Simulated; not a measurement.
# Ca2In4Se8, PBE: a self-consistent calculation at fixed positions

Program: an electronic-structure code (development build), plane waves with its own PAW datasets. The cell is a known structure type with other elements put in, at an estimated volume. It was generated, and needn't be a real material.

## Input

Lengths are in Å, energies in eV and positions fractional. Keys for the starting density, mixing and convergence are left out.

```yaml
crystal:
  lattice:
    - [0.0, 5.629235, 5.629235]
    - [5.629235, 0.0, 5.629235]
    - [5.629235, 5.629235, 0.0]
  atoms:
    - { symbol: Ca, position: [0.0, 0.0, 0.0] }
    - { symbol: Ca, position: [0.25, 0.25, 0.25] }
    - { symbol: In, position: [0.625, 0.625, 0.625] }
    - { symbol: In, position: [0.125, 0.625, 0.625] }
    - { symbol: In, position: [0.625, 0.625, 0.125] }
    - { symbol: In, position: [0.625, 0.125, 0.625] }
    - { symbol: Se, position: [0.393, 0.393, 0.393] }
    - { symbol: Se, position: [0.429, 0.857, 0.857] }
    - { symbol: Se, position: [0.393, 0.393, 0.821] }
    - { symbol: Se, position: [0.857, 0.429, 0.857] }
    - { symbol: Se, position: [0.821, 0.393, 0.393] }
    - { symbol: Se, position: [0.857, 0.857, 0.857] }
    - { symbol: Se, position: [0.393, 0.821, 0.393] }
    - { symbol: Se, position: [0.857, 0.857, 0.429] }
kpoints:
  mp_grid: { grid: [3, 3, 3], shift: [0.0, 0.0, 0.0] }
magnetization:
  spin_polarized: false
scf:
  occupations: { method: methfessel_paxton, width: 0.1359 }
  lower_state_search: "off"
hamiltonian:
  pseudopotentials: { kind: paw }
  xc: pbe
basis:
  ecutwfc: 420
```

## Result

- Free energy: -69787.2596 eV per cell, -4984.8043 eV per atom (its zero depends on the PAW datasets)
- Energy extrapolated to zero smearing: -69787.2596 eV per cell
- Valence electrons: 200
- k-points at the start of the run: 4
- Spin: not polarised

Electrons near each atom are the smooth valence density's integral over a sphere (radii in Å: Ca 1.40, In 1.40, Se 1.40). The spheres may overlap, only waves up to 11 Å⁻¹ are summed, and the values aren't ionic charges.

| Atom | Electrons |
|---|---|
| Ca 1 | 8.51 |
| Ca 2 | 8.51 |
| In 3 | 11.60 |
| In 4 | 11.60 |
| In 5 | 11.60 |
| In 6 | 11.60 |
| Se 7 | 15.20 |
| Se 8 | 15.20 |
| Se 9 | 15.20 |
| Se 10 | 15.20 |
| Se 11 | 15.20 |
| Se 12 | 15.20 |
| Se 13 | 15.20 |
| Se 14 | 15.20 |

Long-wave Fourier components of the smooth valence density, as its integral over the cell times exp(-iG·r), in electrons:

| h k l | d, Å | Re | Im |
|---|---|---|---|
| 0 0 1 | 6.500 | -21.4 | 21.4 |
| 0 1 0 | 6.500 | -21.4 | 21.4 |
| 1 0 0 | 6.500 | -21.4 | 21.4 |
| 1 1 1 | 6.500 | -21.4 | -21.4 |
| 0 1 -1 | 3.981 | 18.8 | 0.00 |
| 1 0 -1 | 3.981 | 18.8 | 0.00 |
| 1 1 2 | 3.981 | 18.8 | 0.00 |
| 1 2 1 | 3.981 | 18.8 | 0.00 |
| 1 -1 0 | 3.981 | 18.8 | 0.00 |
| 2 1 1 | 3.981 | 18.8 | 0.00 |
| 0 1 2 | 3.395 | 13.9 | 13.9 |
| 0 2 1 | 3.395 | 13.9 | 13.9 |
| 1 0 2 | 3.395 | 13.9 | 13.9 |
| 1 2 2 | 3.395 | 13.9 | -13.9 |

This state isn't known to be the ground state.
